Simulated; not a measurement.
# Cd4Se2O6, a composed functional: a self-consistent calculation at fixed positions

Program: an electronic-structure code (development build), plane waves with its own PAW datasets. The cell is a known structure type with other elements put in, then strained and with its atoms displaced. It was generated, and needn't be a real material.

## Input

Lengths are in Å, energies in eV and positions fractional. Keys for the starting density, mixing and convergence are left out.

```yaml
crystal:
  lattice:
    - [5.696734, 0.030085, -0.004983]
    - [0.053403, 10.021753, -0.156226]
    - [-0.003136, -0.055379, 3.551397]
  atoms:
    - { symbol: Cd, position: [0.198942, 0.55596, 0.989145] }
    - { symbol: Cd, position: [0.805327, 0.445513, 0.995292] }
    - { symbol: Cd, position: [0.801313, 0.055505, 0.000592] }
    - { symbol: Cd, position: [0.193345, 0.95651, 0.982871] }
    - { symbol: Se, position: [0.449222, 0.248639, 0.495077] }
    - { symbol: Se, position: [0.56163, 0.755239, 0.493598] }
    - { symbol: O, position: [0.505797, 0.132947, 0.87387] }
    - { symbol: O, position: [0.488733, 0.874418, 0.860685] }
    - { symbol: O, position: [0.480625, 0.62779, 0.87616] }
    - { symbol: O, position: [0.502378, 0.376582, 0.871902] }
    - { symbol: O, position: [0.745421, 0.240762, 0.4271] }
    - { symbol: O, position: [0.263821, 0.743863, 0.418947] }
kpoints:
  mp_grid: { grid: [3, 2, 5], shift: [0.5, 0.0, 0.0] }
magnetization:
  spin_polarized: false
scf:
  occupations: { method: gaussian, width: 0.0702 }
  lower_state_search: "off"
hamiltonian:
  pseudopotentials: { kind: paw }
  xc: { exchange: { pbe: 0.17, rpw86: 0.83 }, correlation: lyp }
total_charge: -2
basis:
  ecutwfc: 420
```

## Result

- Free energy: -47559.0646 eV per cell, -3963.2554 eV per atom (its zero depends on the PAW datasets)
- Energy extrapolated to zero smearing: -47559.0565 eV per cell
- Valence electrons: 150
- k-points at the start of the run: 16
- Spin: not polarised

Electrons near each atom are the smooth valence density's integral over a sphere (radii in Å: Cd 1.40, Se 1.40, O 0.95). The spheres may overlap, only waves up to 11 Å⁻¹ are summed, and the values aren't ionic charges.

| Atom | Electrons |
|---|---|
| Cd 1 | 19.30 |
| Cd 2 | 19.10 |
| Cd 3 | 19.18 |
| Cd 4 | 19.14 |
| Se 5 | 16.19 |
| Se 6 | 16.06 |
| O 7 | 5.85 |
| O 8 | 5.85 |
| O 9 | 5.84 |
| O 10 | 5.82 |
| O 11 | 5.80 |
| O 12 | 5.78 |

Long-wave Fourier components of the smooth valence density, as its integral over the cell times exp(-iG·r), in electrons:

| h k l | d, Å | Re | Im |
|---|---|---|---|
| 0 1 0 | 10.018 | 0.96 | -1.25 |
| 1 0 0 | 5.697 | -25.7 | 0.15 |
| 0 2 0 | 5.009 | 15.5 | -2.71 |
| 1 1 0 | 4.974 | 23.1 | 0.57 |
| 1 -1 0 | 4.929 | -23.1 | 1.09 |
| 1 2 0 | 3.781 | 38.1 | -2.49 |
| 1 -2 0 | 3.742 | 41.9 | -1.07 |
| 0 0 1 | 3.550 | 40.7 | 11.7 |
| 0 1 -1 | 3.380 | -0.25 | -1.14 |
| 0 3 0 | 3.339 | 0.37 | -1.51 |
| 0 1 1 | 3.314 | -1.02 | -0.91 |
| 1 0 -1 | 3.015 | 23.9 | 10.1 |
| 1 0 1 | 3.011 | 28.3 | -12.3 |
| 0 2 -1 | 2.940 | 71.6 | -8.89 |

This state isn't known to be the ground state.
